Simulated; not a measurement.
# Nd2NAs3Al, PBE: a self-consistent calculation at fixed positions

Program: an electronic-structure code (development build), plane waves with its own PAW datasets. The cell is a known structure type with other elements put in, at an estimated volume. It was generated, and needn't be a real material.

## Input

Lengths are in Å, energies in eV and positions fractional. Keys for the starting density, mixing and convergence are left out.

```yaml
crystal:
  lattice:
    - [0.0, 4.156213, 0.0]
    - [4.156213, 0.0, 0.0]
    - [2.078107, 2.078107, -7.028797]
  atoms:
    - { symbol: Nd, position: [0.6517, 0.6517, 0.6966] }
    - { symbol: "N", position: [0.17, 0.17, 0.66] }
    - { symbol: As, position: [0.5086, 0.0086, 0.9828] }
    - { symbol: As, position: [0.0086, 0.5086, 0.9828] }
    - { symbol: Al, position: [0.0, 0.0, 0.0] }
    - { symbol: As, position: [0.8335, 0.8335, 0.333] }
    - { symbol: Nd, position: [0.3649, 0.3649, 0.2702] }
kpoints:
  mp_grid: { grid: [5, 5, 3], shift: [0.0, 0.0, 0.5] }
magnetization:
  spin_polarized: false
scf:
  occupations: { method: fermi_dirac }
  lower_state_search: "off"
hamiltonian:
  pseudopotentials: { kind: paw }
  xc: pbe
total_charge: 1
basis:
  ecutwfc: 420
```

## Result

- Free energy: -30161.4860 eV per cell, -4308.7837 eV per atom (its zero depends on the PAW datasets)
- Energy extrapolated to zero smearing: -30161.0255 eV per cell
- Valence electrons: 80
- k-points at the start of the run: 24
- Spin: not polarised

Electrons near each atom are the smooth valence density's integral over a sphere (radii in Å: Nd 1.40, N 1.02, As 1.40, Al 1.40). The spheres may overlap, only waves up to 11 Å⁻¹ are summed, and the values aren't ionic charges.

| Atom | Electrons |
|---|---|
| Nd 1 | 11.52 |
| N 2 | 4.39 |
| As 3 | 14.67 |
| As 4 | 14.67 |
| Al 5 | 3.92 |
| As 6 | 14.34 |
| Nd 7 | 11.55 |

Long-wave Fourier components of the smooth valence density, as its integral over the cell times exp(-iG·r), in electrons:

| h k l | d, Å | Re | Im |
|---|---|---|---|
| 0 0 1 | 7.029 | 14.8 | -5.59 |
| 0 1 0 | 3.986 | -1.76 | 7.19 |
| 0 1 1 | 3.986 | -1.76 | -7.19 |
| 1 0 0 | 3.986 | -1.76 | 7.19 |
| 1 0 1 | 3.986 | -1.76 | -7.19 |
| 0 0 2 | 3.514 | 1.78 | 7.97 |
| 0 1 -1 | 3.109 | -1.03 | -1.68 |
| 1 0 -1 | 3.109 | -1.03 | -1.68 |
| 0 1 2 | 3.109 | -1.03 | 1.68 |
| 1 0 2 | 3.109 | -1.03 | 1.68 |
| 1 -1 0 | 2.939 | 6.53 | 0.00 |
| 1 1 1 | 2.939 | 6.53 | 0.00 |
| 1 -1 1 | 2.711 | -27.3 | -7.85 |
| 1 -1 -1 | 2.711 | -27.3 | 7.85 |

This state isn't known to be the ground state.
